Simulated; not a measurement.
# TeCe2O2, PBE: a self-consistent calculation at fixed positions

Program: an electronic-structure code (development build), plane waves with its own PAW datasets. The cell is strained, with displaced atoms. It was generated, and needn't be a real material.

## Input

Lengths are in Å, energies in eV and positions fractional. Keys for the starting density, mixing and convergence are left out.

```yaml
crystal:
  lattice:
    - [-0.063133, 3.911732, -0.040299]
    - [4.193368, -0.063133, -0.008208]
    - [2.078136, 1.988213, -6.609268]
  atoms:
    - { symbol: Te, position: [0.988653, 0.018873, 0.995768] }
    - { symbol: Ce, position: [0.331624, 0.359558, 0.29856] }
    - { symbol: Ce, position: [0.652951, 0.66812, 0.67397] }
    - { symbol: O, position: [0.241083, 0.748844, 0.495477] }
    - { symbol: O, position: [0.761701, 0.245202, 0.49894] }
kpoints:
  mp_grid: { grid: [5, 5, 3], shift: [0.5, 0.5, 0.5] }
magnetization:
  spin_polarized: false
scf:
  occupations: { method: fermi_dirac }
  lower_state_search: "off"
hamiltonian:
  pseudopotentials: { kind: paw }
  xc: pbe
basis:
  ecutwfc: 420
```

## Result

- Free energy: -21275.0444 eV per cell, -4255.0089 eV per atom (its zero depends on the PAW datasets)
- Energy extrapolated to zero smearing: -21274.7720 eV per cell
- Valence electrons: 52
- k-points at the start of the run: 38
- Spin: not polarised

Electrons near each atom are the smooth valence density's integral over a sphere (radii in Å: Te 1.40, Ce 1.40, O 0.95). The spheres may overlap, only waves up to 11 Å⁻¹ are summed, and the values aren't ionic charges.

| Atom | Electrons |
|---|---|
| Te 1 | 14.18 |
| Ce 2 | 9.36 |
| Ce 3 | 9.40 |
| O 4 | 5.70 |
| O 5 | 5.69 |

Long-wave Fourier components of the smooth valence density, as the integral over the cell of the density times exp(-iG·r), in electrons:

| h k l | d, Å | Re | Im |
|---|---|---|---|
| 0 0 1 | 6.584 | -4.52 | -0.45 |
| 0 1 1 | 3.999 | 4.27 | -1.08 |
| 0 1 0 | 3.989 | 4.13 | -0.72 |
| 1 0 1 | 3.769 | 3.18 | 0.11 |
| 1 0 0 | 3.728 | 5.17 | 0.47 |
| 0 0 2 | 3.292 | 12.3 | -0.44 |
| 0 1 2 | 3.038 | 18.7 | 0.17 |
| 0 1 -1 | 3.025 | 18.2 | -2.95 |
| 1 0 2 | 2.949 | 18.5 | 3.09 |
| 1 -1 0 | 2.905 | 8.75 | 3.15 |
| 1 0 -1 | 2.891 | 17.1 | 0.09 |
| 1 1 1 | 2.816 | 8.41 | -0.03 |
| 1 -1 1 | 2.669 | 14.0 | 1.14 |
| 1 -1 -1 | 2.646 | 13.4 | 0.82 |

This state isn't known to be the ground state. Spin polarisation was switched off, and a magnetic state may lie much lower.
